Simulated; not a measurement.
# Er3In3Ca3, PBE: a self-consistent calculation at fixed positions

Program: an electronic-structure code (development build), plane waves with its own PAW datasets. The cell is a known structure type with other elements put in, then strained and with its atoms displaced. It was generated, and needn't be a real material.

## Input

Lengths are in Å, energies in eV and positions fractional. Keys for the starting density, mixing and convergence are left out.

```yaml
crystal:
  lattice:
    - [8.1393, -0.006714, 0.020382]
    - [-4.075464, 6.961132, -0.072432]
    - [0.010485, -0.036971, 4.108984]
  atoms:
    - { symbol: Er, position: [0.577089, 0.991744, 0.489009] }
    - { symbol: Er, position: [0.419981, 0.413893, 0.492322] }
    - { symbol: Er, position: [0.006399, 0.606378, 0.47888] }
    - { symbol: In, position: [0.234626, 0.996856, 0.013015] }
    - { symbol: In, position: [0.736365, 0.736918, 0.008363] }
    - { symbol: In, position: [0.00172, 0.240304, 0.003317] }
    - { symbol: Ca, position: [0.342697, 0.675058, 0.992035] }
    - { symbol: Ca, position: [0.662876, 0.337676, 0.984699] }
    - { symbol: Ca, position: [0.003694, 0.990237, 0.488295] }
kpoints:
  mp_grid: { grid: [3, 3, 5], shift: [0.0, 0.0, 0.5] }
magnetization:
  spin_polarized: false
scf:
  occupations: { method: fermi_dirac }
  lower_state_search: "off"
hamiltonian:
  pseudopotentials: { kind: paw }
  xc: pbe
basis:
  ecutwfc: 420
```

## Result

- Free energy: -58501.5599 eV per cell, -6500.1733 eV per atom (its zero depends on the PAW datasets)
- Energy extrapolated to zero smearing: -58500.6969 eV per cell
- Valence electrons: 135
- k-points at the start of the run: 23
- Spin: not polarised

Electrons near each atom are the smooth valence density's integral over a sphere (radii in Å: Er 1.40, In 1.40, Ca 1.40). The spheres may overlap, only waves up to 11 Å⁻¹ are summed, and the values aren't ionic charges.

| Atom | Electrons |
|---|---|
| Er 1 | 20.03 |
| Er 2 | 20.04 |
| Er 3 | 20.03 |
| In 4 | 11.62 |
| In 5 | 11.62 |
| In 6 | 11.53 |
| Ca 7 | 8.69 |
| Ca 8 | 8.66 |
| Ca 9 | 8.80 |

Long-wave Fourier components of the smooth valence density, as its integral over the cell times exp(-iG·r), in electrons:

| h k l | d, Å | Re | Im |
|---|---|---|---|
| 1 -1 0 | 7.030 | 0.33 | -3.20 |
| 1 0 0 | 7.021 | -4.18 | -1.29 |
| 0 1 0 | 6.957 | -1.37 | 4.24 |
| 0 0 1 | 4.109 | -15.9 | -5.30 |
| 2 -1 0 | 4.070 | -9.10 | -15.1 |
| 1 -2 0 | 4.032 | -12.7 | 17.4 |
| 1 1 0 | 4.027 | -6.73 | 12.0 |
| 1 -1 1 | 3.568 | 7.23 | 2.74 |
| 0 1 -1 | 3.566 | 4.64 | -2.01 |
| 1 0 -1 | 3.553 | 8.40 | 2.74 |
| 1 0 1 | 3.539 | 7.46 | -0.54 |
| 1 -1 -1 | 3.527 | 9.23 | 1.80 |
| 2 -2 0 | 3.515 | 19.3 | -1.48 |
| 2 0 0 | 3.510 | 26.1 | -4.38 |

This state isn't known to be the ground state.
